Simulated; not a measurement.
# AlRe, a composed functional: a self-consistent calculation at fixed positions

Program: an electronic-structure code (development build), plane waves with its own PAW datasets. The cell is a known structure type with other elements put in, then strained and with its atoms displaced. It was generated, and needn't be a real material.

## Input

Lengths are in Å, energies in eV and positions fractional. Keys for the starting density, mixing and convergence are left out.

```yaml
crystal:
  lattice:
    - [-0.041162, 2.581828, 2.555663]
    - [2.592726, -0.079975, 2.594476]
    - [2.543716, 2.571631, -0.030965]
  atoms:
    - { symbol: Al, position: [0.009485, 0.996202, 0.001486] }
    - { symbol: Re, position: [0.252237, 0.250954, 0.246126] }
kpoints:
  mp_grid: { grid: [6, 6, 6], shift: [0.0, 0.5, 0.5] }
magnetization:
  spin_polarized: false
scf:
  occupations: { method: fermi_dirac, width: 0.0136 }
  lower_state_search: "off"
hamiltonian:
  pseudopotentials: { kind: paw }
  xc: { exchange: { b88: 0.21, slater: 0.79 }, correlation: pbe }
basis:
  ecutwfc: 420
```

## Result

- Free energy: -11103.8497 eV per cell, -5551.9248 eV per atom (its zero depends on the PAW datasets)
- Energy extrapolated to zero smearing: -11103.8490 eV per cell
- Valence electrons: 18
- k-points at the start of the run: 108
- Spin: not polarised

Electrons near each atom are the smooth valence density's integral over a sphere (radii in Å: Al 1.40, Re 1.40). The spheres may overlap, only waves up to 11 Å⁻¹ are summed, and the values aren't ionic charges.

| Atom | Electrons |
|---|---|
| Al 1 | 3.49 |
| Re 2 | 13.90 |

Long-wave Fourier components of the smooth valence density, as the integral over the cell of the density times exp(-iG·r), in electrons:

| h k l | d, Å | Re | Im |
|---|---|---|---|
| 0 1 0 | 3.065 | 0.56 | -8.38 |
| 1 0 0 | 3.005 | 0.44 | -8.25 |
| 0 0 1 | 2.989 | 0.74 | -8.18 |
| 1 1 1 | 2.942 | 0.45 | 7.99 |
| 1 0 1 | 2.615 | -6.72 | -0.09 |
| 1 1 0 | 2.590 | -6.65 | 0.11 |
| 0 1 1 | 2.588 | -6.63 | -0.14 |
| 1 -1 0 | 1.872 | 3.91 | -0.02 |
| 0 1 -1 | 1.865 | 3.86 | -0.14 |
| 1 2 1 | 1.833 | 3.69 | -0.02 |
| 1 0 -1 | 1.828 | 3.73 | -0.14 |
| 2 1 1 | 1.816 | 3.63 | -0.03 |
| 1 1 2 | 1.808 | 3.60 | 0.11 |
| 1 -1 1 | 1.601 | -0.16 | -2.72 |

This state isn't known to be the ground state.
